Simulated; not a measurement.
# NaPt, r2SCAN with spin-orbit coupling: a self-consistent calculation at fixed positions

Program: an electronic-structure code (development build), plane waves with its own PAW datasets. The cell is a known structure type with other elements put in, then strained and with its atoms displaced. It was generated, and needn't be a real material.

## Input

Lengths are in Å, energies in eV and positions fractional. Keys for the starting density, mixing and convergence are left out.

```yaml
crystal:
  lattice:
    - [0.000572, 2.644976, 2.536789]
    - [2.722564, -0.035761, 2.573122]
    - [2.804052, 2.762796, -0.117249]
  atoms:
    - { symbol: Na, position: [0.095189, 0.888251, 0.999447] }
    - { symbol: Pt, position: [0.524814, 0.471975, 0.480005] }
kpoints:
  mp_grid: { grid: [6, 6, 6], shift: [0.0, 0.0, 0.0] }
magnetization:
  noncollinear: true
  spin_orbit: true
scf:
  occupations: { method: fermi_dirac }
hamiltonian:
  pseudopotentials: { kind: paw_fr }
  xc: r2scan
basis:
  ecutwfc: 500
```

## Result

- Free energy: -13998.5897 eV per cell, -6999.2949 eV per atom (its zero depends on the PAW datasets)
- Energy extrapolated to zero smearing: -13998.5690 eV per cell
- Valence electrons: 27
- k-points at the start of the run: 112
- Spin: spinor wavefunctions, with every site's spin moment under 0.01 μB

Electrons near each atom are the smooth valence density's integral over a sphere (radii in Å: Na 1.40, Pt 1.40). The spheres may overlap, only waves up to 11 Å⁻¹ are summed, and the values aren't ionic charges.

| Atom | Electrons |
|---|---|
| Na 1 | 8.71 |
| Pt 2 | 16.80 |

Long-wave Fourier components of the smooth valence density, as its integral over the cell times exp(-iG·r), in electrons:

| h k l | d, Å | Re | Im |
|---|---|---|---|
| 0 0 1 | 3.237 | -4.69 | -1.44 |
| 0 1 0 | 3.112 | -5.96 | 2.40 |
| 1 0 0 | 3.053 | -5.43 | -2.06 |
| 1 1 1 | 3.050 | -4.32 | -0.89 |
| 0 1 1 | 2.761 | 14.5 | 7.13 |
| 1 0 1 | 2.717 | 15.1 | -3.85 |
| 1 1 0 | 2.610 | 15.6 | 0.83 |
| 1 1 2 | 1.965 | 11.2 | 2.26 |
| 0 1 -1 | 1.938 | 10.0 | 3.64 |
| 1 0 -1 | 1.925 | 10.0 | -4.59 |
| 1 -1 0 | 1.910 | 7.02 | -6.90 |
| 1 2 1 | 1.870 | 8.92 | 5.47 |
| 2 1 1 | 1.831 | 9.88 | -2.39 |
| 0 1 2 | 1.690 | -0.65 | 1.10 |

This state isn't known to be the ground state.
